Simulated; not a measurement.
# Rb4Mn2Na2O8, PBE: a self-consistent calculation at fixed positions

Program: an electronic-structure code (development build), plane waves with its own PAW datasets. The cell matches entry 2206577 of the Crystallography Open Database, at 1.045 times its volume per atom.

## Input

Lengths are in Å, energies in eV and positions fractional. Keys for the starting density, mixing and convergence are left out.

```yaml
crystal:
  lattice:
    - [5.995272, 0.0, 0.0]
    - [0.0, 6.070672, 0.0]
    - [-0.31253, 0.0, 8.061956]
  atoms:
    - { symbol: Rb, position: [0.29985, 0.25, 0.50484] }
    - { symbol: Rb, position: [0.70015, 0.75, 0.49516] }
    - { symbol: Rb, position: [0.85438, 0.25, 0.82005] }
    - { symbol: Rb, position: [0.14562, 0.75, 0.17995] }
    - { symbol: Mn, position: [0.78706, 0.25, 0.25549] }
    - { symbol: Mn, position: [0.21294, 0.75, 0.74451] }
    - { symbol: Na, position: [0.3668, 0.25, 0.0259] }
    - { symbol: Na, position: [0.6332, 0.75, 0.9741] }
    - { symbol: O, position: [0.7983, 0.25, 0.4681] }
    - { symbol: O, position: [0.2017, 0.75, 0.5319] }
    - { symbol: O, position: [0.0524, 0.25, 0.1793] }
    - { symbol: O, position: [0.9476, 0.75, 0.8207] }
    - { symbol: O, position: [0.6402, 0.0223, 0.1813] }
    - { symbol: O, position: [0.3598, 0.5223, 0.8187] }
    - { symbol: O, position: [0.3598, 0.9777, 0.8187] }
    - { symbol: O, position: [0.6402, 0.4777, 0.1813] }
kpoints:
  mp_grid: { grid: [3, 3, 3], shift: [0.0, 0.0, 0.0] }
magnetization:
  spin_polarized: false
scf:
  occupations: { method: fermi_dirac }
  lower_state_search: "off"
hamiltonian:
  pseudopotentials: { kind: paw }
  xc: pbe
basis:
  ecutwfc: 420
```

## Result

- Free energy: -28386.0907 eV per cell, -1774.1307 eV per atom (its zero depends on the PAW datasets)
- Energy extrapolated to zero smearing: -28385.8351 eV per cell
- Valence electrons: 132
- k-points at the start of the run: 10
- Spin: not polarised

Electrons near each atom are the smooth valence density's integral over a sphere (radii in Å: Rb 1.40, Mn 1.40, Na 1.40, O 0.95). The spheres may overlap, only waves up to 11 Å⁻¹ are summed, and the values aren't ionic charges.

| Atom | Electrons |
|---|---|
| Rb 1 | 7.47 |
| Rb 2 | 7.47 |
| Rb 3 | 7.46 |
| Rb 4 | 7.46 |
| Mn 5 | 16.85 |
| Mn 6 | 16.85 |
| Na 7 | 8.41 |
| Na 8 | 8.41 |
| O 9 | 5.63 |
| O 10 | 5.63 |
| O 11 | 5.64 |
| O 12 | 5.64 |
| O 13 | 5.63 |
| O 14 | 5.63 |
| O 15 | 5.63 |
| O 16 | 5.63 |

Long-wave Fourier components of the smooth valence density, as its integral over the cell times exp(-iG·r), in electrons:

| h k l | d, Å | Re | Im |
|---|---|---|---|
| 0 0 1 | 8.062 | 10.0 | 0.00 |
| 1 0 0 | 5.991 | -0.76 | 0.00 |
| 1 0 -1 | 4.900 | -36.0 | 0.00 |
| 0 1 1 | 4.849 | -30.7 | 0.00 |
| 0 1 -1 | 4.849 | 30.7 | 0.00 |
| 1 0 1 | 4.722 | 20.2 | 0.00 |
| 1 1 0 | 4.264 | 19.3 | 0.00 |
| 1 -1 0 | 4.264 | -19.3 | 0.00 |
| 0 0 2 | 4.031 | -15.9 | 0.00 |
| 1 1 -1 | 3.813 | -1.99 | 0.00 |
| 1 -1 -1 | 3.813 | 1.99 | 0.00 |
| 1 1 1 | 3.727 | -13.4 | 0.00 |
| 1 -1 1 | 3.727 | 13.4 | 0.00 |
| 1 0 -2 | 3.406 | -9.79 | 0.00 |

This state isn't known to be the ground state.
